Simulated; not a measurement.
# I4Li4O8H16, revPBE: a self-consistent calculation at fixed positions

Program: an electronic-structure code (development build), plane waves with its own PAW datasets. The cell is strained, with displaced atoms. It was generated, and needn't be a real material.

## Input

Lengths are in Å, energies in eV and positions fractional. Keys for the starting density, mixing and convergence are left out.

```yaml
crystal:
  lattice:
    - [8.212035, -6.416553, 0.002882]
    - [2.655889, 6.407069, 0.118808]
    - [1.18573, 3.229295, 6.094559]
  atoms:
    - { symbol: I, position: [0.124248, 0.273095, 0.225848] }
    - { symbol: I, position: [0.625418, 0.754181, 0.22795] }
    - { symbol: I, position: [0.374344, 0.240736, 0.768189] }
    - { symbol: I, position: [0.856659, 0.732689, 0.760144] }
    - { symbol: Li, position: [0.157304, 0.556417, 0.483491] }
    - { symbol: Li, position: [0.646329, 0.05924, 0.47884] }
    - { symbol: Li, position: [0.35656, 0.952596, 0.508223] }
    - { symbol: Li, position: [0.85617, 0.441189, 0.524907] }
    - { symbol: O, position: [0.493123, 0.18944, 0.312937] }
    - { symbol: O, position: [0.001699, 0.699854, 0.30408] }
    - { symbol: O, position: [0.008809, 0.317772, 0.68074] }
    - { symbol: O, position: [0.514747, 0.82063, 0.673282] }
    - { symbol: O, position: [0.303173, 0.798074, 0.296851] }
    - { symbol: O, position: [0.807147, 0.276335, 0.320618] }
    - { symbol: O, position: [0.200259, 0.715011, 0.682531] }
    - { symbol: O, position: [0.689226, 0.215743, 0.683317] }
    - { symbol: H, position: [0.496412, 0.207149, 0.163876] }
    - { symbol: H, position: [0.999746, 0.708704, 0.1645] }
    - { symbol: H, position: [0.021413, 0.303747, 0.832815] }
    - { symbol: H, position: [0.509721, 0.799733, 0.826087] }
    - { symbol: H, position: [0.027422, 0.860957, 0.275282] }
    - { symbol: H, position: [0.541069, 0.356013, 0.285794] }
    - { symbol: H, position: [0.459501, 0.654327, 0.717379] }
    - { symbol: H, position: [0.970676, 0.155284, 0.722803] }
    - { symbol: H, position: [0.290243, 0.91838, 0.172848] }
    - { symbol: H, position: [0.785352, 0.413824, 0.164026] }
    - { symbol: H, position: [0.221614, 0.574618, 0.843151] }
    - { symbol: H, position: [0.715524, 0.089169, 0.832508] }
    - { symbol: H, position: [0.372722, 0.733518, 0.262639] }
    - { symbol: H, position: [0.865113, 0.229618, 0.268723] }
    - { symbol: H, position: [0.137316, 0.780295, 0.719515] }
    - { symbol: H, position: [0.629281, 0.259335, 0.75523] }
kpoints:
  mp_grid: { grid: [2, 3, 3], shift: [0.5, 0.5, 0.0] }
magnetization:
  spin_polarized: false
scf:
  occupations: { method: fermi_dirac, width: 0.0108 }
  lower_state_search: "off"
hamiltonian:
  pseudopotentials: { kind: paw }
  xc: revpbe
basis:
  ecutwfc: 420
```

## Result

- Free energy: -35716.9480 eV per cell, -1116.1546 eV per atom (its zero depends on the PAW datasets)
- Energy extrapolated to zero smearing: -35716.9480 eV per cell
- Valence electrons: 144
- k-points at the start of the run: 9
- Spin: not polarised

Electrons near each atom are the smooth valence density's integral over a sphere (radii in Å: I 1.40, Li 1.40, O 0.95, H 0.66). The spheres may overlap, only waves up to 11 Å⁻¹ are summed, and the values aren't ionic charges.

| Atom | Electrons |
|---|---|
| I 1 | 15.14 |
| I 2 | 15.14 |
| I 3 | 15.15 |
| I 4 | 15.13 |
| Li 5 | 3.24 |
| Li 6 | 3.51 |
| Li 7 | 3.33 |
| Li 8 | 3.20 |
| O 9 | 5.95 |
| O 10 | 6.03 |
| O 11 | 5.99 |
| O 12 | 5.94 |
| O 13 | 6.06 |
| O 14 | 5.97 |
| O 15 | 5.89 |
| O 16 | 5.92 |
| H 17 | 0.99 |
| H 18 | 1.11 |
| H 19 | 0.95 |
| H 20 | 0.95 |
| H 21 | 0.98 |
| H 22 | 0.85 |
| H 23 | 0.87 |
| H 24 | 1.00 |
| H 25 | 1.35 |
| H 26 | 0.82 |
| H 27 | 0.78 |
| H 28 | 0.92 |
| H 29 | 0.84 |
| H 30 | 1.11 |
| H 31 | 0.92 |
| H 32 | 0.88 |

Long-wave Fourier components of the smooth valence density, as its integral over the cell times exp(-iG·r), in electrons:

| h k l | d, Å | Re | Im |
|---|---|---|---|
| 1 0 0 | 10.042 | -1.76 | 0.83 |
| 0 0 1 | 6.035 | -18.5 | -0.50 |
| 0 1 1 | 5.865 | -0.04 | -0.43 |
| 0 1 0 | 5.831 | -1.20 | -0.28 |
| 1 -1 -1 | 5.704 | 0.94 | -1.12 |
| 1 -1 0 | 5.619 | -2.80 | 1.06 |
| 1 0 -1 | 5.215 | 1.73 | 0.34 |
| 1 0 1 | 5.131 | -1.69 | -2.37 |
| 2 0 0 | 5.021 | 1.70 | -1.59 |
| 1 1 0 | 4.614 | -31.6 | -0.69 |
| 1 1 1 | 4.601 | -31.1 | -3.23 |
| 2 -1 -1 | 4.375 | -0.08 | -0.79 |
| 2 -1 0 | 4.312 | -0.41 | 4.68 |
| 2 0 -1 | 3.895 | 32.7 | 2.46 |

This state isn't known to be the ground state.
